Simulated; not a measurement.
# SbF2N2H4, r2SCAN: a self-consistent calculation at fixed positions

Program: an electronic-structure code (development build), plane waves with its own PAW datasets. The cell is a slab in vacuum. It was generated, and needn't be a real material.

## Input

Lengths are in Å, energies in eV and positions fractional. Keys for the starting density, mixing and convergence are left out.

```yaml
crystal:
  lattice:
    - [6.142259, 0.0, 0.0]
    - [-2.182035, 5.377757, 0.0]
    - [0.0, 0.0, 19.57054091]
  atoms:
    - { symbol: Sb, position: [0.174726, 0.975247, 0.51478385] }
    - { symbol: F, position: [0.315848, 0.750105, 0.45714782] }
    - { symbol: F, position: [0.000755, 0.183531, 0.56567373] }
    - { symbol: "N", position: [0.491611, 0.150495, 0.56336676] }
    - { symbol: "N", position: [0.82955, 0.768913, 0.45083182] }
    - { symbol: H, position: [0.624628, 0.173113, 0.53189898] }
    - { symbol: H, position: [0.687599, 0.784335, 0.48663745] }
    - { symbol: H, position: [0.232743, 0.407093, 0.43432627] }
    - { symbol: H, position: [0.817269, 0.608919, 0.43996651] }
kpoints:
  mp_grid: { grid: [3, 4, 1], shift: [0.0, 0.5, 0.0] }
magnetization:
  spin_polarized: false
scf:
  occupations: { method: fermi_dirac }
  lower_state_search: "off"
hamiltonian:
  pseudopotentials: { kind: paw }
  xc: r2scan
efield:
  axis: 3
  dipole_correction: true
basis:
  ecutwfc: 500
```

## Result

- Free energy: -8944.7709 eV per cell, -993.8634 eV per atom (its zero depends on the PAW datasets)
- Energy extrapolated to zero smearing: -8944.7097 eV per cell
- Valence electrons: 43
- k-points at the start of the run: 6
- Spin: not polarised

Electrons near each atom are the smooth valence density's integral over a sphere (radii in Å: Sb 1.40, F 0.96, N 1.02, H 0.66). The spheres may overlap, only waves up to 11 Å⁻¹ are summed, and the values aren't ionic charges.

| Atom | Electrons |
|---|---|
| Sb 1 | 12.87 |
| F 2 | 6.65 |
| F 3 | 6.64 |
| N 4 | 4.82 |
| N 5 | 5.05 |
| H 6 | 1.00 |
| H 7 | 0.73 |
| H 8 | 0.40 |
| H 9 | 1.14 |

Long-wave Fourier components of the smooth valence density, as its integral over the cell times exp(-iG·r), in electrons:

| h k l | d, Å | Re | Im |
|---|---|---|---|
| 0 0 1 | 19.570 | -40.8 | 2.12 |
| 0 0 2 | 9.785 | 34.5 | -3.68 |
| 0 0 3 | 6.524 | -25.7 | 4.31 |
| 1 0 0 | 5.692 | 6.65 | -12.1 |
| 1 0 1 | 5.465 | -5.76 | 13.0 |
| 1 0 -1 | 5.465 | -6.93 | 10.7 |
| 0 1 0 | 5.378 | 17.0 | 3.26 |
| 0 1 1 | 5.186 | -9.34 | -0.13 |
| 0 1 -1 | 5.186 | -23.4 | -7.04 |
| 1 -1 0 | 4.946 | 2.64 | -7.55 |
| 1 0 2 | 4.920 | 4.40 | -13.3 |
| 1 0 -2 | 4.920 | 6.59 | -9.04 |
| 0 0 4 | 4.893 | 15.8 | -3.93 |
| 1 -1 1 | 4.795 | -2.17 | 8.01 |

This state isn't known to be the ground state.
